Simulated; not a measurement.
# Bi2Cr2I2Se4, r2SCAN: a self-consistent calculation at fixed positions

Program: an electronic-structure code (development build), plane waves with its own PAW datasets. The cell is a known structure type with other elements put in, at an estimated volume. It was generated, and needn't be a real material.

## Input

Lengths are in Å, energies in eV and positions fractional. Keys for the starting density, mixing and convergence are left out.

```yaml
crystal:
  lattice:
    - [0.0, 4.098818, 0.0]
    - [6.677691, -2.049409, 0.0]
    - [0.15307, 0.0, -9.965252]
  atoms:
    - { symbol: Bi, position: [0.28679, 0.57358, 0.31286], spin: 0.0 }
    - { symbol: Bi, position: [0.71321, 0.42642, 0.68714], spin: 0.0 }
    - { symbol: Cr, position: [0.0, 0.0, 0.5], spin: 3.0 }
    - { symbol: Cr, position: [0.0, 0.0, 0.0], spin: 3.0 }
    - { symbol: I, position: [0.36088, 0.72176, 0.9234], spin: 0.0 }
    - { symbol: I, position: [0.63912, 0.27824, 0.0766], spin: 0.0 }
    - { symbol: Se, position: [0.92128, 0.84256, 0.25835], spin: 0.0 }
    - { symbol: Se, position: [0.07872, 0.15744, 0.74165], spin: 0.0 }
    - { symbol: Se, position: [0.35803, 0.71606, 0.55798], spin: 0.0 }
    - { symbol: Se, position: [0.64197, 0.28394, 0.44202], spin: 0.0 }
kpoints:
  mp_grid: { grid: [5, 3, 2], shift: [0.0, 0.5, 0.0] }
magnetization:
  spin_polarized: true
  magnetic_field: -8.11
scf:
  occupations: { method: fermi_dirac, width: 0.013 }
hamiltonian:
  pseudopotentials: { kind: paw }
  xc: r2scan
basis:
  ecutwfc: 500
```

## Result

- Free energy: -68561.1157 eV per cell, -6856.1116 eV per atom (its zero depends on the PAW datasets)
- Energy extrapolated to zero smearing: -68561.1142 eV per cell
- Valence electrons: 156
- k-points at the start of the run: 16
- Spin: collinear
- Total spin moment of the cell: about -8.0 μB

Electrons near each atom are the smooth valence density's integral over a sphere (radii in Å: Bi 1.40, Cr 1.40, I 1.40, Se 1.40). The spheres may overlap, only waves up to 11 Å⁻¹ are summed, and the values aren't ionic charges. The spin moments are the program's own, from other spheres that don't overlap.

| Atom | Electrons | Spin moment, μB |
|---|---|---|
| Bi 1 | 12.73 | -0.04 |
| Bi 2 | 12.73 | -0.04 |
| Cr 3 | 12.83 | -3.66 |
| Cr 4 | 12.82 | -3.74 |
| I 5 | 15.12 | 0.06 |
| I 6 | 15.12 | 0.06 |
| Se 7 | 15.08 | 0.06 |
| Se 8 | 15.08 | 0.06 |
| Se 9 | 15.07 | 0.05 |
| Se 10 | 15.07 | 0.05 |

Long-wave Fourier components of the smooth valence density, as its integral over the cell times exp(-iG·r), in electrons:

| h k l | d, Å | Re | Im |
|---|---|---|---|
| 0 0 1 | 9.965 | -12.5 | 0.00 |
| 0 1 0 | 6.677 | 7.03 | 0.00 |
| 0 1 1 | 5.587 | 19.0 | 0.00 |
| 0 1 -1 | 5.508 | -1.99 | 0.00 |
| 0 0 2 | 4.983 | 16.5 | 0.00 |
| 0 1 2 | 4.023 | 1.82 | 0.00 |
| 0 1 -2 | 3.964 | 25.8 | 0.00 |
| 1 0 0 | 3.918 | 7.62 | 0.00 |
| 1 -1 0 | 3.918 | 7.61 | 0.00 |
| 1 0 1 | 3.652 | 11.3 | 0.00 |
| 1 -1 -1 | 3.652 | 11.3 | 0.00 |
| 1 0 -1 | 3.641 | -8.38 | 0.00 |
| 1 -1 1 | 3.641 | -8.38 | 0.00 |
| 0 2 0 | 3.338 | -20.7 | 0.00 |

This state isn't known to be the ground state.
